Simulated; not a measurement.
# Ga2H2SrSi, a composed functional: a self-consistent calculation at fixed positions

Program: an electronic-structure code (development build), plane waves with its own PAW datasets. The cell is a crystal's, with a point defect. It was generated, and needn't be a real material.

## Input

Lengths are in Å, energies in eV and positions fractional. Keys for the starting density, mixing and convergence are left out.

```yaml
crystal:
  lattice:
    - [2.279339, 4.057028, -0.002956]
    - [-2.181784, 4.000705, 0.062357]
    - [-0.069859, 0.036682, 5.008665]
  atoms:
    - { symbol: Ga, position: [0.32717, 0.337831, 0.460492] }
    - { symbol: Ga, position: [0.670417, 0.665177, 0.53351] }
    - { symbol: H, position: [0.337063, 0.335448, 0.104013] }
    - { symbol: H, position: [0.665884, 0.665724, 0.892431] }
    - { symbol: Sr, position: [0.004692, 0.004686, 0.997871] }
    - { symbol: Si, position: [0.594758, 0.686119, 0.150068] }
kpoints:
  mp_grid: { grid: [5, 5, 4], shift: [0.5, 0.0, 0.5] }
magnetization:
  spin_polarized: false
scf:
  occupations: { method: gaussian, width: 0.0171 }
  lower_state_search: "off"
hamiltonian:
  pseudopotentials: { kind: paw }
  xc: { exchange: r2scan, correlation: pbe }
basis:
  ecutwfc: 500
```

## Result

- Free energy: -11800.1524 eV per cell, -1966.6921 eV per atom (its zero depends on the PAW datasets)
- Energy extrapolated to zero smearing: -11800.1523 eV per cell
- Valence electrons: 42
- k-points at the start of the run: 50
- Spin: not polarised

Electrons near each atom are the smooth valence density's integral over a sphere (radii in Å: Ga 1.40, H 0.66, Sr 1.40, Si 1.40). The spheres may overlap, only waves up to 11 Å⁻¹ are summed, and the values aren't ionic charges.

| Atom | Electrons |
|---|---|
| Ga 1 | 12.01 |
| Ga 2 | 12.59 |
| H 3 | 0.63 |
| H 4 | 0.86 |
| Sr 5 | 8.26 |
| Si 6 | 4.44 |

Long-wave Fourier components of the smooth valence density, as its integral over the cell times exp(-iG·r), in electrons:

| h k l | d, Å | Re | Im |
|---|---|---|---|
| 0 0 1 | 5.007 | -11.7 | -2.46 |
| 1 1 0 | 4.028 | -5.67 | -2.41 |
| 1 0 0 | 3.943 | -6.23 | 0.87 |
| 0 1 0 | 3.860 | -6.24 | 1.74 |
| 1 1 1 | 3.162 | 16.8 | -0.52 |
| 1 0 -1 | 3.125 | 16.1 | -0.90 |
| 1 1 -1 | 3.115 | 10.2 | -1.33 |
| 0 1 1 | 3.106 | 9.97 | 1.00 |
| 1 0 1 | 3.071 | 8.20 | 1.20 |
| 0 1 -1 | 3.010 | 16.3 | -0.35 |
| 0 0 2 | 2.503 | 18.3 | 0.02 |
| 2 1 0 | 2.326 | 20.0 | 0.09 |
| 1 2 0 | 2.275 | 19.8 | -0.38 |
| 1 -1 0 | 2.229 | 19.1 | 0.43 |

This state isn't known to be the ground state.
